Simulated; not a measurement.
# Fe2C2O6, PBE +U: a self-consistent calculation at fixed positions

Program: an electronic-structure code (development build), plane waves with its own PAW datasets. The cell matches entry 9015997 of the Crystallography Open Database, at 0.991 times its volume per atom.

## Input

Lengths are in Å, energies in eV and positions fractional. Keys for the starting density, mixing and convergence are left out.

```yaml
crystal:
  lattice:
    - [2.17664794, 1.25668397, 4.23334348]
    - [-2.17664794, 1.25668397, 4.23334348]
    - [0.0, -2.51337791, 4.23334348]
  atoms:
    - { symbol: Fe, position: [0.0, 0.0, 0.0] }
    - { symbol: Fe, position: [0.5, 0.5, 0.5] }
    - { symbol: C, position: [0.25, 0.25, 0.25] }
    - { symbol: C, position: [0.75, 0.75, 0.75] }
    - { symbol: O, position: [0.5385, 0.9615, 0.25] }
    - { symbol: O, position: [0.25, 0.5385, 0.9615] }
    - { symbol: O, position: [0.9615, 0.25, 0.5385] }
    - { symbol: O, position: [0.4615, 0.0385, 0.75] }
    - { symbol: O, position: [0.75, 0.4615, 0.0385] }
    - { symbol: O, position: [0.0385, 0.75, 0.4615] }
kpoints:
  mp_grid: { grid: [5, 5, 5], shift: [0.0, 0.0, 0.0] }
magnetization:
  spin_polarized: true
scf:
  occupations: { method: fermi_dirac }
hamiltonian:
  pseudopotentials: { kind: paw }
  xc: pbe
  hubbard:
    projectors: all-electron-ortho-atomic
    sites: [{ species: Fe, l: d, u_eff: 1.46 }]
basis:
  ecutwfc: 420
```

## Result

- Free energy: -12859.5935 eV per cell, -1285.9593 eV per atom (its zero depends on the PAW datasets)
- Energy extrapolated to zero smearing: -12859.5933 eV per cell
- Valence electrons: 76
- k-points at the start of the run: 19
- Spin: collinear, with every site's spin moment under 0.01 μB

Electrons near each atom are the smooth valence density's integral over a sphere (radii in Å: Fe 1.40, C 1.06, O 0.95). The spheres may overlap, only waves up to 11 Å⁻¹ are summed, and the values aren't ionic charges.

| Atom | Electrons |
|---|---|
| Fe 1 | 17.42 |
| Fe 2 | 17.42 |
| C 3 | 6.39 |
| C 4 | 6.39 |
| O 5 | 6.14 |
| O 6 | 6.14 |
| O 7 | 6.14 |
| O 8 | 6.14 |
| O 9 | 6.14 |
| O 10 | 6.14 |

Long-wave Fourier components of the smooth valence density, as its integral over the cell times exp(-iG·r), in electrons:

| h k l | d, Å | Re | Im |
|---|---|---|---|
| 1 0 1 | 3.242 | 14.6 | 0.00 |
| 1 1 0 | 3.242 | 14.6 | 0.00 |
| 0 1 1 | 3.242 | 14.6 | 0.00 |
| 1 1 2 | 2.429 | 27.0 | 0.00 |
| 1 2 1 | 2.429 | 27.0 | 0.00 |
| 2 1 1 | 2.429 | 27.0 | 0.00 |
| 0 1 -1 | 2.177 | 11.7 | 0.00 |
| 1 0 -1 | 2.177 | 11.7 | 0.00 |
| 1 -1 0 | 2.177 | 11.7 | 0.00 |
| 2 2 2 | 2.117 | -4.29 | 0.00 |
| 1 0 2 | 1.936 | 14.0 | 0.00 |
| 0 1 2 | 1.936 | -14.0 | 0.00 |
| 1 2 0 | 1.936 | -14.0 | 0.00 |
| 2 1 0 | 1.936 | 14.0 | 0.00 |

This state isn't known to be the ground state.
